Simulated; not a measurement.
# Bi2Nd6, r2SCAN +U: a self-consistent calculation at fixed positions

Program: an electronic-structure code (development build), plane waves with its own PAW datasets. The cell is a known structure type with other elements put in, at an estimated volume. It was generated, and needn't be a real material.

## Input

Lengths are in Å, energies in eV and positions fractional. Keys for the starting density, mixing and convergence are left out.

```yaml
crystal:
  lattice:
    - [3.46762744, 6.00609984, 0.0]
    - [-3.46762744, 6.00609984, 0.0]
    - [0.0, -4.00406689, 6.37238751]
  atoms:
    - { symbol: Bi, position: [0.1667, 0.1667, 0.5001] }
    - { symbol: Bi, position: [0.8333, 0.8333, 0.4999] }
    - { symbol: Nd, position: [0.422, 0.0785, 0.2415], spin: 3.0 }
    - { symbol: Nd, position: [0.741, 0.422, 0.2415], spin: 3.0 }
    - { symbol: Nd, position: [0.0785, 0.741, 0.2415], spin: 3.0 }
    - { symbol: Nd, position: [0.578, 0.9215, 0.7585], spin: 3.0 }
    - { symbol: Nd, position: [0.259, 0.578, 0.7585], spin: 3.0 }
    - { symbol: Nd, position: [0.9215, 0.259, 0.7585], spin: 3.0 }
kpoints:
  mp_grid: { grid: [3, 3, 3], shift: [0.0, 0.0, 0.0] }
magnetization:
  spin_polarized: true
scf:
  occupations: { method: fermi_dirac }
hamiltonian:
  pseudopotentials: { kind: paw }
  xc: r2scan
  hubbard:
    projectors: all-electron-ortho-atomic
    sites: [{ species: Nd, l: f, u: 3.88, j: 0.74 }]
basis:
  ecutwfc: 500
```

## Result

- Free energy: -68897.3003 eV per cell, -8612.1625 eV per atom (its zero depends on the PAW datasets)
- Energy extrapolated to zero smearing: -68897.1950 eV per cell
- Valence electrons: 114
- k-points at the start of the run: 6
- Spin: collinear
- Total spin moment of the cell: about 25.0 μB

Electrons near each atom are the smooth valence density's integral over a sphere (radii in Å: Bi 1.40, Nd 1.40). The spheres may overlap, only waves up to 11 Å⁻¹ are summed, and the values aren't ionic charges. The spin moments are the program's own, from other spheres that don't overlap.

| Atom | Electrons | Spin moment, μB |
|---|---|---|
| Bi 1 | 13.50 | 0.00 |
| Bi 2 | 13.50 | 0.00 |
| Nd 3 | 11.56 | 3.28 |
| Nd 4 | 11.56 | 3.28 |
| Nd 5 | 11.56 | 3.28 |
| Nd 6 | 11.56 | 3.28 |
| Nd 7 | 11.56 | 3.28 |
| Nd 8 | 11.56 | 3.28 |

Long-wave Fourier components of the smooth valence density, as its integral over the cell times exp(-iG·r), in electrons:

| h k l | d, Å | Re | Im |
|---|---|---|---|
| 0 0 1 | 6.372 | -22.1 | 0.00 |
| 0 1 0 | 5.730 | 11.1 | 0.00 |
| 1 0 0 | 5.730 | 11.1 | 0.00 |
| 1 1 -1 | 5.730 | 11.1 | 0.00 |
| 0 1 -1 | 5.085 | -13.0 | 0.00 |
| 1 0 -1 | 5.085 | -13.0 | 0.00 |
| 1 1 0 | 5.085 | -13.0 | 0.00 |
| 0 1 1 | 3.740 | -8.89 | 0.00 |
| 1 0 1 | 3.740 | -8.89 | 0.00 |
| 1 1 -2 | 3.740 | -8.89 | 0.00 |
| 1 -1 0 | 3.468 | -4.31 | 0.00 |
| 1 2 -1 | 3.468 | -4.31 | 0.00 |
| 2 1 -1 | 3.468 | -4.31 | 0.00 |
| 0 1 -2 | 3.225 | 9.20 | 0.00 |

This state isn't known to be the ground state. An open f shell has many self-consistent states, and a run often ends in a higher one.
